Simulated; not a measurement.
# ReO6Ba2Ca, a composed functional: a self-consistent calculation at fixed positions

Program: an electronic-structure code (development build), plane waves with its own PAW datasets. The cell is strained, with displaced atoms. It was generated, and needn't be a real material.

## Input

Lengths are in Å, energies in eV and positions fractional. Keys for the starting density, mixing and convergence are left out.

```yaml
crystal:
  lattice:
    - [-0.037212, 4.076343, 4.054418]
    - [4.178847, -0.105527, 4.122732]
    - [4.083081, 4.048892, -0.009761]
  atoms:
    - { symbol: Re, position: [0.992555, 0.001773, 0.008894] }
    - { symbol: O, position: [0.770597, 0.219299, 0.237694] }
    - { symbol: O, position: [0.231139, 0.766203, 0.23178] }
    - { symbol: O, position: [0.24863, 0.778929, 0.75314] }
    - { symbol: O, position: [0.768124, 0.221183, 0.76984] }
    - { symbol: O, position: [0.235, 0.229698, 0.775864] }
    - { symbol: O, position: [0.766376, 0.780283, 0.217318] }
    - { symbol: Ba, position: [0.257238, 0.236255, 0.246819] }
    - { symbol: Ba, position: [0.743694, 0.746277, 0.752314] }
    - { symbol: Ca, position: [0.487127, 0.495342, 0.515008] }
kpoints:
  mp_grid: { grid: [4, 4, 4], shift: [0.5, 0.0, 0.5] }
magnetization:
  spin_polarized: false
scf:
  occupations: { method: fermi_dirac }
  lower_state_search: "off"
hamiltonian:
  pseudopotentials: { kind: paw }
  xc: { exchange: { b88: 0.87, rpw86: 0.13 }, correlation: lda }
basis:
  ecutwfc: 420
```

## Result

- Free energy: -28398.5848 eV per cell, -2839.8585 eV per atom (its zero depends on the PAW datasets)
- Energy extrapolated to zero smearing: -28398.5153 eV per cell
- Valence electrons: 81
- k-points at the start of the run: 32
- Spin: not polarised

Electrons near each atom are the smooth valence density's integral over a sphere (radii in Å: Re 1.40, O 0.95, Ba 1.40, Ca 1.40). The spheres may overlap, only waves up to 11 Å⁻¹ are summed, and the values aren't ionic charges.

| Atom | Electrons |
|---|---|
| Re 1 | 14.93 |
| O 2 | 5.82 |
| O 3 | 5.80 |
| O 4 | 5.77 |
| O 5 | 5.80 |
| O 6 | 5.80 |
| O 7 | 5.83 |
| Ba 8 | 7.41 |
| Ba 9 | 7.41 |
| Ca 10 | 8.99 |

Long-wave Fourier components of the smooth valence density, as the integral over the cell of the density times exp(-iG·r), in electrons:

| h k l | d, Å | Re | Im |
|---|---|---|---|
| 0 1 0 | 4.860 | 9.39 | -0.29 |
| 1 0 0 | 4.753 | 6.16 | -0.21 |
| 0 0 1 | 4.713 | 7.60 | 0.22 |
| 1 1 1 | 4.697 | 7.11 | -0.35 |
| 0 1 1 | 4.148 | 17.5 | -1.88 |
| 1 0 1 | 4.113 | 17.4 | -0.31 |
| 1 1 0 | 4.093 | 17.4 | 0.81 |
| 1 -1 0 | 2.968 | 11.8 | 1.52 |
| 1 2 1 | 2.933 | 11.7 | 2.00 |
| 0 1 -1 | 2.929 | 11.7 | 1.23 |
| 1 0 -1 | 2.893 | 11.1 | 2.81 |
| 1 1 2 | 2.875 | 10.9 | -0.89 |
| 2 1 1 | 2.874 | 10.9 | 0.12 |
| 0 2 1 | 2.533 | 0.39 | -0.51 |

This state isn't known to be the ground state.
